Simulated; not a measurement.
# F6CrHg, r2SCAN: a self-consistent calculation at fixed positions

Program: an electronic-structure code (development build), plane waves with its own PAW datasets. The cell matches entry 1525284 of the Crystallography Open Database, at 1.022 times its volume per atom.

## Input

Lengths are in Å, energies in eV and positions fractional. Keys for the starting density, mixing and convergence are left out.

```yaml
crystal:
  lattice:
    - [5.166241, 0.0, 0.0]
    - [-2.583121, 4.474098, 0.0]
    - [0.0, -2.982728, 4.790459]
  atoms:
    - { symbol: F, position: [0.2385, 0.857, 0.7855] }
    - { symbol: F, position: [0.9285, 0.167, 0.7855] }
    - { symbol: F, position: [0.6185, 0.547, 0.7855] }
    - { symbol: F, position: [0.7615, 0.143, 0.2145] }
    - { symbol: F, position: [0.0715, 0.833, 0.2145] }
    - { symbol: F, position: [0.3815, 0.453, 0.2145] }
    - { symbol: Cr, position: [0.0, 0.0, 0.0] }
    - { symbol: Hg, position: [0.5, 0.0, 0.5] }
kpoints:
  mp_grid: { grid: [4, 5, 4], shift: [0.0, 0.0, 0.0] }
magnetization:
  spin_polarized: false
scf:
  occupations: { method: tetrahedron }
  lower_state_search: "off"
hamiltonian:
  pseudopotentials: { kind: paw }
  xc: r2scan
basis:
  ecutwfc: 500
```

## Result

- Free energy: -22067.9952 eV per cell, -2758.4994 eV per atom (its zero depends on the PAW datasets)
- Valence electrons: 76
- k-points at the start of the run: 42
- Spin: not polarised

Electrons near each atom are the smooth valence density's integral over a sphere (radii in Å: F 0.96, Cr 1.40, Hg 1.40). The spheres may overlap, only waves up to 11 Å⁻¹ are summed, and the values aren't ionic charges.

| Atom | Electrons |
|---|---|
| F 1 | 6.70 |
| F 2 | 6.70 |
| F 3 | 6.70 |
| F 4 | 6.70 |
| F 5 | 6.70 |
| F 6 | 6.70 |
| Cr 7 | 14.21 |
| Hg 8 | 18.37 |

Long-wave Fourier components of the smooth valence density, as its integral over the cell times exp(-iG·r), in electrons:

| h k l | d, Å | Re | Im |
|---|---|---|---|
| 0 0 1 | 4.790 | 3.70 | 0.00 |
| 0 1 -1 | 4.272 | -1.60 | 0.00 |
| 1 0 0 | 4.272 | -1.61 | 0.00 |
| 1 -1 0 | 4.272 | -1.60 | 0.00 |
| 0 1 0 | 3.798 | 26.7 | 0.00 |
| 1 -1 1 | 3.798 | 26.7 | 0.00 |
| 1 0 -1 | 3.798 | 26.7 | 0.00 |
| 0 1 -2 | 2.801 | 19.8 | 0.00 |
| 1 0 1 | 2.801 | 19.8 | 0.00 |
| 1 -1 -1 | 2.801 | 19.8 | 0.00 |
| 1 1 -1 | 2.583 | 4.56 | 0.00 |
| 1 -2 1 | 2.583 | 4.57 | 0.00 |
| 2 -1 0 | 2.583 | 4.56 | 0.00 |
| 0 1 1 | 2.418 | -4.02 | 0.00 |

This state isn't known to be the ground state.
